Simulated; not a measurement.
# TaBa, a composed functional: a self-consistent calculation at fixed positions

Program: an electronic-structure code (development build), plane waves with its own PAW datasets. The cell is a known structure type with other elements put in, at an estimated volume. It was generated, and needn't be a real material.

## Input

Lengths are in Å, energies in eV and positions fractional. Keys for the starting density, mixing and convergence are left out.

```yaml
crystal:
  lattice:
    - [0.0, 2.892003, 2.892003]
    - [2.892003, 0.0, 2.892003]
    - [2.892003, 2.892003, 0.0]
  atoms:
    - { symbol: Ta, position: [0.0, 0.0, 0.0] }
    - { symbol: Ba, position: [0.5, 0.5, 0.5] }
kpoints:
  mp_grid: { grid: [5, 5, 5], shift: [0.0, 0.0, 0.0] }
magnetization:
  spin_polarized: false
scf:
  occupations: { method: gaussian, width: 0.1064 }
  lower_state_search: "off"
hamiltonian:
  pseudopotentials: { kind: paw }
  xc:
    exchange: { pbe: { weight: 1.0, kappa: 0.986, mu: 0.1826 } }
    correlation: pbe
basis:
  ecutwfc: 420
```

## Result

- Free energy: -15792.6556 eV per cell, -7896.3278 eV per atom (its zero depends on the PAW datasets)
- Energy extrapolated to zero smearing: -15792.6517 eV per cell
- Valence electrons: 23
- k-points at the start of the run: 10
- Spin: not polarised

Electrons near each atom are the smooth valence density's integral over a sphere (radii in Å: Ta 1.40, Ba 1.40). The spheres may overlap, only waves up to 11 Å⁻¹ are summed, and the values aren't ionic charges.

| Atom | Electrons |
|---|---|
| Ta 1 | 11.25 |
| Ba 2 | 7.85 |

Long-wave Fourier components of the smooth valence density, as its integral over the cell times exp(-iG·r), in electrons:

| h k l | d, Å | Re | Im |
|---|---|---|---|
| 0 0 1 | 3.339 | 3.23 | 0.00 |
| 0 1 0 | 3.339 | 3.23 | 0.00 |
| 1 0 0 | 3.339 | 3.23 | 0.00 |
| 1 1 1 | 3.339 | 3.23 | 0.00 |
| 0 1 1 | 2.892 | 9.33 | 0.00 |
| 1 0 1 | 2.892 | 9.33 | 0.00 |
| 1 1 0 | 2.892 | 9.33 | 0.00 |
| 1 2 1 | 2.045 | 4.63 | 0.00 |
| 2 1 1 | 2.045 | 4.63 | 0.00 |
| 0 1 -1 | 2.045 | 4.63 | 0.00 |
| 1 0 -1 | 2.045 | 4.63 | 0.00 |
| 1 1 2 | 2.045 | 4.63 | 0.00 |
| 1 -1 0 | 2.045 | 4.63 | 0.00 |
| 0 1 2 | 1.744 | 2.27 | 0.00 |

This state isn't known to be the ground state.
